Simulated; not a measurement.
# O2Na5FeS, r2SCAN: a self-consistent calculation at fixed positions

Program: an electronic-structure code (development build), plane waves with its own PAW datasets. The cell is a known structure type with other elements put in, at an estimated volume. It was generated, and needn't be a real material.

## Input

Lengths are in Å, energies in eV and positions fractional. Keys for the starting density, mixing and convergence are left out.

```yaml
crystal:
  lattice:
    - [4.58624488, 0.0, 0.0]
    - [0.0, 4.58624488, 0.0]
    - [0.0, 0.0, 8.25715527]
  atoms:
    - { symbol: O, position: [0.0, 0.0, 0.2198] }
    - { symbol: O, position: [0.0, 0.0, 0.7802] }
    - { symbol: Na, position: [0.5, 0.0, 0.2622] }
    - { symbol: Na, position: [0.0, 0.5, 0.2622] }
    - { symbol: Na, position: [0.5, 0.0, 0.7378] }
    - { symbol: Na, position: [0.0, 0.5, 0.7378] }
    - { symbol: Fe, position: [0.0, 0.0, 0.0] }
    - { symbol: Na, position: [0.0, 0.0, 0.5] }
    - { symbol: S, position: [0.5, 0.5, 0.5] }
kpoints:
  mp_grid: { grid: [4, 4, 2], shift: [0.0, 0.0, 0.0] }
magnetization:
  spin_polarized: false
scf:
  occupations: { method: fermi_dirac }
  lower_state_search: "off"
hamiltonian:
  pseudopotentials: { kind: paw }
  xc: r2scan
basis:
  ecutwfc: 500
```

## Result

- Free energy: -13975.6559 eV per cell, -1552.8507 eV per atom (its zero depends on the PAW datasets)
- Energy extrapolated to zero smearing: -13975.4999 eV per cell
- Valence electrons: 79
- k-points at the start of the run: 12
- Spin: not polarised

Electrons near each atom are the smooth valence density's integral over a sphere (radii in Å: O 0.95, Na 1.40, Fe 1.40, S 1.32). The spheres may overlap, only waves up to 11 Å⁻¹ are summed, and the values aren't ionic charges.

| Atom | Electrons |
|---|---|
| O 1 | 5.69 |
| O 2 | 5.69 |
| Na 3 | 8.35 |
| Na 4 | 8.35 |
| Na 5 | 8.35 |
| Na 6 | 8.35 |
| Fe 7 | 16.10 |
| Na 8 | 8.34 |
| S 9 | 5.27 |

Long-wave Fourier components of the smooth valence density, as its integral over the cell times exp(-iG·r), in electrons:

| h k l | d, Å | Re | Im |
|---|---|---|---|
| 0 0 1 | 8.257 | 0.89 | 0.00 |
| 0 1 0 | 4.586 | 27.8 | 0.00 |
| 1 0 0 | 4.586 | 27.8 | 0.00 |
| 0 0 2 | 4.129 | -14.4 | 0.00 |
| 0 1 1 | 4.009 | 11.7 | 0.00 |
| 0 1 -1 | 4.009 | 11.7 | 0.00 |
| 1 0 1 | 4.009 | 11.7 | 0.00 |
| 1 0 -1 | 4.009 | 11.7 | 0.00 |
| 1 1 0 | 3.243 | 3.79 | 0.00 |
| 1 -1 0 | 3.243 | 3.79 | 0.00 |
| 0 1 2 | 3.068 | 6.80 | 0.00 |
| 0 1 -2 | 3.068 | 6.80 | 0.00 |
| 1 0 2 | 3.068 | 6.80 | 0.00 |
| 1 0 -2 | 3.068 | 6.80 | 0.00 |

This state isn't known to be the ground state.
